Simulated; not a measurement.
# Cs4Ge2As4, r2SCAN: a self-consistent calculation at fixed positions

Program: an electronic-structure code (development build), plane waves with its own PAW datasets. The cell is a known structure type with other elements put in, then strained and with its atoms displaced. It was generated, and needn't be a real material.

## Input

Lengths are in Å, energies in eV and positions fractional. Keys for the starting density, mixing and convergence are left out.

```yaml
crystal:
  lattice:
    - [0.006755, -0.032405, 6.461246]
    - [7.26655, -3.992752, 3.257319]
    - [7.237076, 3.949467, -3.242141]
  atoms:
    - { symbol: Cs, position: [0.340701, 0.021277, 0.690337] }
    - { symbol: Cs, position: [0.656586, 0.983486, 0.31013] }
    - { symbol: Cs, position: [0.161496, 0.698091, 0.00575] }
    - { symbol: Cs, position: [0.835678, 0.307949, 0.985031] }
    - { symbol: Ge, position: [0.259144, 0.487751, 0.503002] }
    - { symbol: Ge, position: [0.75818, 0.501185, 0.49911] }
    - { symbol: As, position: [0.364027, 0.739676, 0.443607] }
    - { symbol: As, position: [0.64985, 0.263132, 0.55778] }
    - { symbol: As, position: [0.149806, 0.439236, 0.730541] }
    - { symbol: As, position: [0.832383, 0.561457, 0.254314] }
kpoints:
  mp_grid: { grid: [4, 3, 3], shift: [0.5, 0.0, 0.5] }
magnetization:
  spin_polarized: false
scf:
  occupations: { method: fermi_dirac }
  lower_state_search: "off"
hamiltonian:
  pseudopotentials: { kind: paw }
  xc: r2scan
basis:
  ecutwfc: 500
```

## Result

- Free energy: -50812.8094 eV per cell, -5081.2809 eV per atom (its zero depends on the PAW datasets)
- Energy extrapolated to zero smearing: -50812.8091 eV per cell
- Valence electrons: 124
- k-points at the start of the run: 18
- Spin: not polarised

Electrons near each atom are the smooth valence density's integral over a sphere (radii in Å: Cs 1.40, Ge 1.40, As 1.40). The spheres may overlap, only waves up to 11 Å⁻¹ are summed, and the values aren't ionic charges.

| Atom | Electrons |
|---|---|
| Cs 1 | 6.70 |
| Cs 2 | 6.70 |
| Cs 3 | 6.69 |
| Cs 4 | 6.70 |
| Ge 5 | 13.21 |
| Ge 6 | 13.33 |
| As 7 | 14.14 |
| As 8 | 14.21 |
| As 9 | 14.27 |
| As 10 | 14.19 |

Long-wave Fourier components of the smooth valence density, as its integral over the cell times exp(-iG·r), in electrons:

| h k l | d, Å | Re | Im |
|---|---|---|---|
| 0 1 1 | 7.252 | 42.4 | 1.15 |
| 0 1 0 | 6.961 | -44.3 | -0.92 |
| 0 0 1 | 6.927 | -44.9 | 0.58 |
| 1 1 0 | 5.906 | -0.92 | -2.38 |
| 1 0 -1 | 5.897 | -0.82 | -1.29 |
| 1 1 -1 | 5.028 | 3.92 | 0.56 |
| 1 0 0 | 4.980 | -2.48 | 1.48 |
| 1 2 0 | 4.142 | 21.4 | 0.91 |
| 0 2 1 | 4.136 | -28.0 | -2.51 |
| 1 0 -2 | 4.122 | -17.9 | 1.00 |
| 0 1 2 | 4.114 | -28.3 | 1.80 |
| 1 -1 -1 | 4.109 | 18.5 | -0.18 |
| 1 1 1 | 4.101 | -19.6 | 0.09 |
| 0 1 -1 | 3.955 | -0.02 | 1.53 |

This state isn't known to be the ground state.
